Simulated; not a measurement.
# Hg2Sb4Se6Br4, r2SCAN: a self-consistent calculation at fixed positions

Program: an electronic-structure code (development build), plane waves with its own PAW datasets. The cell is a known structure type with other elements put in, then strained and with its atoms displaced. It was generated, and needn't be a real material.

## Input

Lengths are in Å, energies in eV and positions fractional. Keys for the starting density, mixing and convergence are left out.

```yaml
crystal:
  lattice:
    - [0.236772, 3.935995, -0.156448]
    - [10.00867, -1.350543, -0.16195]
    - [-4.084307, 2.109847, -10.096746]
  atoms:
    - { symbol: Hg, position: [0.364152, 0.156554, 0.464043] }
    - { symbol: Hg, position: [0.62869, 0.835755, 0.563017] }
    - { symbol: Sb, position: [0.071433, 0.298784, 0.222593] }
    - { symbol: Sb, position: [0.002, 0.686779, 0.769219] }
    - { symbol: Sb, position: [0.686191, 0.317702, 0.909297] }
    - { symbol: Sb, position: [0.259395, 0.681672, 0.101618] }
    - { symbol: Se, position: [0.347119, 0.500647, 0.868619] }
    - { symbol: Se, position: [0.699617, 0.490093, 0.138778] }
    - { symbol: Se, position: [0.054057, 0.148099, 0.971122] }
    - { symbol: Se, position: [0.903814, 0.830463, 0.02141] }
    - { symbol: Se, position: [0.479426, 0.148478, 0.216543] }
    - { symbol: Se, position: [0.531155, 0.8626, 0.786617] }
    - { symbol: Br, position: [0.21475, 0.094912, 0.655027] }
    - { symbol: Br, position: [0.818776, 0.92776, 0.347032] }
    - { symbol: Br, position: [0.879782, 0.347242, 0.551933] }
    - { symbol: Br, position: [0.102627, 0.656572, 0.455418] }
kpoints:
  mp_grid: { grid: [5, 2, 2], shift: [0.5, 0.0, 0.0] }
magnetization:
  spin_polarized: false
scf:
  occupations: { method: fermi_dirac }
  lower_state_search: "off"
hamiltonian:
  pseudopotentials: { kind: paw }
  xc: r2scan
basis:
  ecutwfc: 500
```

## Result

- Free energy: -97694.3938 eV per cell, -6105.8996 eV per atom (its zero depends on the PAW datasets)
- Energy extrapolated to zero smearing: -97694.3886 eV per cell
- Valence electrons: 224
- k-points at the start of the run: 12
- Spin: not polarised

Electrons near each atom are the smooth valence density's integral over a sphere (radii in Å: Hg 1.40, Sb 1.40, Se 1.40, Br 1.40). The spheres may overlap, only waves up to 11 Å⁻¹ are summed, and the values aren't ionic charges.

| Atom | Electrons |
|---|---|
| Hg 1 | 18.70 |
| Hg 2 | 18.71 |
| Sb 3 | 13.19 |
| Sb 4 | 13.04 |
| Sb 5 | 13.07 |
| Sb 6 | 13.00 |
| Se 7 | 15.18 |
| Se 8 | 15.13 |
| Se 9 | 15.03 |
| Se 10 | 15.06 |
| Se 11 | 15.31 |
| Se 12 | 15.24 |
| Br 13 | 6.25 |
| Br 14 | 6.13 |
| Br 15 | 6.16 |
| Br 16 | 6.19 |

Long-wave Fourier components of the smooth valence density, as its integral over the cell times exp(-iG·r), in electrons:

| h k l | d, Å | Re | Im |
|---|---|---|---|
| 0 0 1 | 10.093 | 28.8 | 2.86 |
| 0 1 0 | 9.361 | 7.81 | -1.16 |
| 0 1 -1 | 8.636 | 3.76 | -1.74 |
| 0 1 1 | 5.867 | -57.2 | 1.88 |
| 0 1 -2 | 5.342 | -4.65 | -1.72 |
| 0 0 2 | 5.047 | 14.8 | -4.78 |
| 0 2 -1 | 5.011 | 24.6 | 1.31 |
| 0 2 0 | 4.681 | -35.5 | -2.42 |
| 0 2 -2 | 4.318 | -12.4 | -8.48 |
| 0 1 2 | 3.883 | 28.3 | -0.47 |
| 1 0 0 | 3.864 | -9.37 | -0.48 |
| 1 0 1 | 3.862 | 15.9 | -0.85 |
| 1 -1 1 | 3.757 | -9.67 | -0.24 |
| 0 2 1 | 3.750 | -14.7 | 2.64 |

This state isn't known to be the ground state.
